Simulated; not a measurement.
# Cu6S8P2, r2SCAN: a self-consistent calculation at fixed positions

Program: an electronic-structure code (development build), plane waves with its own PAW datasets. The cell is strained, with displaced atoms. It was generated, and needn't be a real material.

## Input

Lengths are in Å, energies in eV and positions fractional. Keys for the starting density, mixing and convergence are left out.

```yaml
crystal:
  lattice:
    - [7.335815, -0.114286, 0.098683]
    - [-0.099452, 6.170538, -0.055319]
    - [0.082467, -0.053124, 6.095175]
  atoms:
    - { symbol: Cu, position: [0.494266, 0.360001, 0.566054] }
    - { symbol: Cu, position: [0.986649, 0.642788, 0.101] }
    - { symbol: Cu, position: [0.233479, 0.816955, 0.57697] }
    - { symbol: Cu, position: [0.258603, 0.194785, 0.06773] }
    - { symbol: Cu, position: [0.757692, 0.828994, 0.586003] }
    - { symbol: Cu, position: [0.741918, 0.165034, 0.070486] }
    - { symbol: S, position: [0.240829, 0.170502, 0.678434] }
    - { symbol: S, position: [0.277145, 0.854219, 0.186127] }
    - { symbol: S, position: [0.772074, 0.186376, 0.707585] }
    - { symbol: S, position: [0.738126, 0.820725, 0.190175] }
    - { symbol: S, position: [0.004229, 0.321554, 0.24315] }
    - { symbol: S, position: [0.512239, 0.677482, 0.740323] }
    - { symbol: S, position: [0.003775, 0.622265, 0.695598] }
    - { symbol: S, position: [0.491467, 0.372883, 0.189829] }
    - { symbol: P, position: [0.008546, 0.327089, 0.585537] }
    - { symbol: P, position: [0.490332, 0.668396, 0.068552] }
kpoints:
  mp_grid: { grid: [3, 3, 3], shift: [0.0, 0.5, 0.5] }
magnetization:
  spin_polarized: false
scf:
  occupations: { method: cold, width: 0.2793 }
  lower_state_search: "off"
hamiltonian:
  pseudopotentials: { kind: paw }
  xc: r2scan
basis:
  ecutwfc: 500
```

## Result

- Free energy: -48557.1878 eV per cell, -3034.8242 eV per atom (its zero depends on the PAW datasets)
- Energy extrapolated to zero smearing: -48557.1878 eV per cell
- Valence electrons: 172
- k-points at the start of the run: 14
- Spin: not polarised

Electrons near each atom are the smooth valence density's integral over a sphere (radii in Å: Cu 1.40, S 1.32, P 1.39). The spheres may overlap, only waves up to 11 Å⁻¹ are summed, and the values aren't ionic charges.

| Atom | Electrons |
|---|---|
| Cu 1 | 18.74 |
| Cu 2 | 18.71 |
| Cu 3 | 18.76 |
| Cu 4 | 18.93 |
| Cu 5 | 18.71 |
| Cu 6 | 18.77 |
| S 7 | 5.62 |
| S 8 | 5.57 |
| S 9 | 5.63 |
| S 10 | 5.57 |
| S 11 | 5.66 |
| S 12 | 5.75 |
| S 13 | 5.81 |
| S 14 | 5.78 |
| P 15 | 5.69 |
| P 16 | 5.60 |

Long-wave Fourier components of the smooth valence density, as the integral over the cell of the density times exp(-iG·r), in electrons:

| h k l | d, Å | Re | Im |
|---|---|---|---|
| 1 0 0 | 7.331 | 0.58 | 0.37 |
| 0 1 0 | 6.168 | 2.81 | -0.62 |
| 0 0 1 | 6.093 | -0.10 | -0.46 |
| 1 -1 0 | 4.794 | 3.63 | -18.5 |
| 1 0 1 | 4.748 | 16.1 | -8.10 |
| 1 1 0 | 4.648 | -2.86 | 24.0 |
| 1 0 -1 | 4.626 | 16.6 | 13.2 |
| 0 1 -1 | 4.372 | 12.9 | -25.9 |
| 0 1 1 | 4.298 | -9.84 | -21.3 |
| 1 -1 1 | 3.825 | -16.0 | 10.4 |
| 1 -1 -1 | 3.713 | -10.9 | -5.39 |
| 1 1 1 | 3.703 | -15.5 | 8.75 |
| 1 1 -1 | 3.688 | -19.0 | -10.7 |
| 2 0 0 | 3.666 | -26.4 | 2.88 |

This state isn't known to be the ground state.
